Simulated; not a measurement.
# RhMn3N, r2SCAN: a self-consistent calculation at fixed positions

Program: an electronic-structure code (development build), plane waves with its own PAW datasets. The cell is disordered. It was generated, and needn't be a real material.

## Input

Lengths are in Å, energies in eV and positions fractional. Keys for the starting density, mixing and convergence are left out.

```yaml
crystal:
  lattice:
    - [4.241904, -0.506319, -0.704398]
    - [-0.234776, 3.658839, 0.496686]
    - [0.209594, 0.136624, 4.221107]
  atoms:
    - { symbol: Rh, position: [0.099383, 0.748993, 0.705664] }
    - { symbol: Mn, position: [0.373302, 0.329043, 0.567944] }
    - { symbol: Mn, position: [0.638427, 0.916824, 0.407682] }
    - { symbol: Mn, position: [0.822769, 0.159768, 0.919114] }
    - { symbol: "N", position: [0.139665, 0.551356, 0.172953] }
kpoints:
  mp_grid: { grid: [4, 5, 4], shift: [0.0, 0.5, 0.0] }
magnetization:
  spin_polarized: false
scf:
  occupations: { method: gaussian, width: 0.1856 }
  lower_state_search: "off"
hamiltonian:
  pseudopotentials: { kind: paw }
  xc: r2scan
basis:
  ecutwfc: 500
```

## Result

- Free energy: -18505.0829 eV per cell, -3701.0166 eV per atom (its zero depends on the PAW datasets)
- Energy extrapolated to zero smearing: -18505.0211 eV per cell
- Valence electrons: 67
- k-points at the start of the run: 42
- Spin: not polarised

Electrons near each atom are the smooth valence density's integral over a sphere (radii in Å: Rh 1.40, Mn 1.40, N 1.02). The spheres may overlap, only waves up to 11 Å⁻¹ are summed, and the values aren't ionic charges.

| Atom | Electrons |
|---|---|
| Rh 1 | 16.82 |
| Mn 2 | 15.28 |
| Mn 3 | 14.88 |
| Mn 4 | 14.86 |
| N 5 | 4.71 |

Long-wave Fourier components of the smooth valence density, as the integral over the cell of the density times exp(-iG·r), in electrons:

| h k l | d, Å | Re | Im |
|---|---|---|---|
| 1 0 0 | 4.226 | 2.20 | 0.80 |
| 0 0 1 | 4.156 | -12.4 | 13.4 |
| 0 1 0 | 3.588 | 7.00 | -0.77 |
| 1 0 -1 | 3.103 | 8.39 | -0.65 |
| 1 -1 0 | 3.024 | -6.42 | 9.36 |
| 0 1 1 | 2.931 | 1.95 | -7.51 |
| 1 0 1 | 2.841 | 20.7 | 17.3 |
| 1 -1 -1 | 2.692 | -22.2 | 5.45 |
| 0 1 -1 | 2.542 | -1.29 | -3.96 |
| 1 1 0 | 2.516 | 2.02 | 22.9 |
| 1 -1 1 | 2.256 | -0.32 | 3.15 |
| 1 1 1 | 2.200 | 8.08 | 2.87 |
| 2 0 0 | 2.113 | -4.43 | -2.66 |
| 1 1 -1 | 2.108 | 19.5 | -20.6 |

This state isn't known to be the ground state. Spin polarisation was switched off, and a magnetic state may lie much lower.
